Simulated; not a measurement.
# P2Ni2Y, r2SCAN0: a self-consistent calculation at fixed positions

Program: an electronic-structure code (development build), plane waves with its own PAW datasets. The cell is strained, with displaced atoms. It was generated, and needn't be a real material.

## Input

Lengths are in Å, energies in eV and positions fractional. Keys for the starting density, mixing and convergence are left out.

```yaml
crystal:
  lattice:
    - [0.015496, 3.878017, -0.017944]
    - [3.789826, 0.015496, 0.021813]
    - [1.876286, 1.968453, -4.662529]
  atoms:
    - { symbol: P, position: [0.403993, 0.386227, 0.246298] }
    - { symbol: P, position: [0.620523, 0.612041, 0.770263] }
    - { symbol: Ni, position: [0.721293, 0.201536, 0.489819], spin: 2.0 }
    - { symbol: Ni, position: [0.223444, 0.741751, 0.487754], spin: -2.0 }
    - { symbol: "Y", position: [0.98261, 0.97857, 0.013041] }
kpoints:
  mp_grid: { grid: [3, 3, 2], shift: [0, 0, 0] }
magnetization:
  spin_polarized: true
scf:
  occupations: { method: gaussian, width: 0.0275 }
hamiltonian:
  pseudopotentials: { kind: paw }
  xc: r2scan0
basis:
  ecutwfc: 500
```

## Result

The hybrid ran on the mesh above. Its free energy and density were then corrected to a 5×5×4 mesh, by adding the change that an r2SCAN run showed between the two meshes.

- Free energy: -17066.8520 eV per cell, -3413.3704 eV per atom (its zero depends on the PAW datasets)
- Valence electrons: 57
- k-points at the start of the run: 10
- Spin: collinear
- Total spin moment of the cell: about 0.1 μB

Electrons near each atom are the smooth valence density's integral over a sphere (radii in Å: P 1.39, Ni 1.38, Y 1.40). The spheres may overlap, only waves up to 11 Å⁻¹ are summed, and the values aren't ionic charges. The spin moments are the program's own, from other spheres that don't overlap.

| Atom | Electrons | Spin moment, μB |
|---|---|---|
| P 1 | 5.43 | 0.01 |
| P 2 | 5.16 | 0.01 |
| Ni 3 | 18.40 | 0.06 |
| Ni 4 | 18.36 | 0.02 |
| Y 5 | 8.97 | 0.01 |

Long-wave Fourier components of the smooth valence density, as the integral over the cell of the density times exp(-iG·r), in electrons:

| h k l | d, Å | Re | Im |
|---|---|---|---|
| 0 0 1 | 4.664 | -23.6 | -2.93 |
| 1 0 1 | 3.593 | 2.99 | 0.61 |
| 1 0 0 | 3.569 | 2.26 | 0.96 |
| 0 1 0 | 3.525 | 6.19 | 1.49 |
| 0 1 1 | 3.497 | -0.58 | -0.39 |
| 1 1 1 | 2.721 | -16.4 | -10.3 |
| 1 -1 0 | 2.699 | -18.6 | -0.24 |
| 1 0 2 | 2.437 | 5.38 | -0.42 |
| 0 1 -1 | 2.417 | 1.70 | 0.57 |
| 1 0 -1 | 2.415 | 5.19 | 0.75 |
| 0 1 2 | 2.390 | 7.58 | 0.62 |
| 1 1 0 | 2.352 | 26.2 | 9.07 |
| 1 -1 1 | 2.351 | 27.5 | 1.17 |
| 1 1 2 | 2.349 | 24.5 | 11.6 |

This state isn't known to be the ground state. The atoms' spin moments are those before the correction to the finer mesh.
